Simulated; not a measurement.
# Mg4O4H4F4, r2SCAN: a self-consistent calculation at fixed positions

Program: an electronic-structure code (development build), plane waves with its own PAW datasets. The cell is a known structure type with other elements put in, at an estimated volume, with no exact symmetry. It was generated, and needn't be a real material.

## Input

Lengths are in Å, energies in eV and positions fractional. Keys for the starting density, mixing and convergence are left out.

```yaml
crystal:
  lattice:
    - [10.01931144, 0.09852085, 0.01807532]
    - [0.02988022, 3.06766109, 0.03161706]
    - [0.00834423, 0.04812053, 4.80843941]
  atoms:
    - { symbol: Mg, position: [0.130205, 0.75213, 0.517167] }
    - { symbol: Mg, position: [0.366289, 0.253317, 0.013449] }
    - { symbol: Mg, position: [0.638216, 0.743411, 0.991193] }
    - { symbol: Mg, position: [0.868095, 0.252569, 0.487328] }
    - { symbol: O, position: [0.453544, 0.742382, 0.776155] }
    - { symbol: O, position: [0.047964, 0.250997, 0.280513] }
    - { symbol: O, position: [0.94885, 0.749881, 0.720723] }
    - { symbol: O, position: [0.548954, 0.247333, 0.221567] }
    - { symbol: H, position: [0.92322, 0.751624, 0.90982] }
    - { symbol: H, position: [0.580803, 0.251085, 0.416176] }
    - { symbol: H, position: [0.423176, 0.748031, 0.585059] }
    - { symbol: H, position: [0.075402, 0.26216, 0.092708] }
    - { symbol: F, position: [0.206483, 0.236659, 0.755618] }
    - { symbol: F, position: [0.294845, 0.750878, 0.253081] }
    - { symbol: F, position: [0.698958, 0.25388, 0.759696] }
    - { symbol: F, position: [0.797441, 0.752063, 0.248764] }
kpoints:
  mp_grid: { grid: [2, 6, 4], shift: [0.5, 0.0, 0.5] }
magnetization:
  spin_polarized: false
scf:
  occupations: { method: fermi_dirac }
  lower_state_search: "off"
hamiltonian:
  pseudopotentials: { kind: paw }
  xc: r2scan
basis:
  ecutwfc: 500
```

## Result

- Free energy: -13302.2975 eV per cell, -831.3936 eV per atom (its zero depends on the PAW datasets)
- Energy extrapolated to zero smearing: -13302.2975 eV per cell
- Valence electrons: 96
- k-points at the start of the run: 24
- Spin: not polarised

Electrons near each atom are the smooth valence density's integral over a sphere (radii in Å: Mg 1.40, O 0.95, H 0.66, F 0.96). The spheres may overlap, only waves up to 11 Å⁻¹ are summed, and the values aren't ionic charges.

| Atom | Electrons |
|---|---|
| Mg 1 | 9.58 |
| Mg 2 | 9.59 |
| Mg 3 | 9.71 |
| Mg 4 | 9.61 |
| O 5 | 5.93 |
| O 6 | 5.97 |
| O 7 | 5.97 |
| O 8 | 5.92 |
| H 9 | 1.11 |
| H 10 | 0.99 |
| H 11 | 1.05 |
| H 12 | 1.11 |
| F 13 | 6.79 |
| F 14 | 6.79 |
| F 15 | 6.80 |
| F 16 | 6.79 |

Long-wave Fourier components of the smooth valence density, as its integral over the cell times exp(-iG·r), in electrons:

| h k l | d, Å | Re | Im |
|---|---|---|---|
| 1 0 0 | 10.018 | 0.15 | 0.33 |
| 2 0 0 | 5.009 | -5.16 | -0.07 |
| 0 0 1 | 4.808 | 0.37 | 0.00 |
| 1 0 1 | 4.340 | -23.0 | 0.28 |
| 1 0 -1 | 4.329 | -23.4 | 0.59 |
| 2 0 1 | 3.474 | 1.70 | -0.27 |
| 2 0 -1 | 3.463 | -4.60 | -0.49 |
| 3 0 0 | 3.339 | 0.92 | 0.49 |
| 0 1 0 | 3.067 | -0.24 | 0.02 |
| 1 1 0 | 2.949 | 0.14 | -0.20 |
| 1 -1 0 | 2.917 | 0.95 | -1.17 |
| 3 0 1 | 2.747 | 20.1 | -0.45 |
| 3 0 -1 | 2.739 | 20.7 | -0.35 |
| 2 1 0 | 2.639 | 3.82 | -0.63 |

This state isn't known to be the ground state.
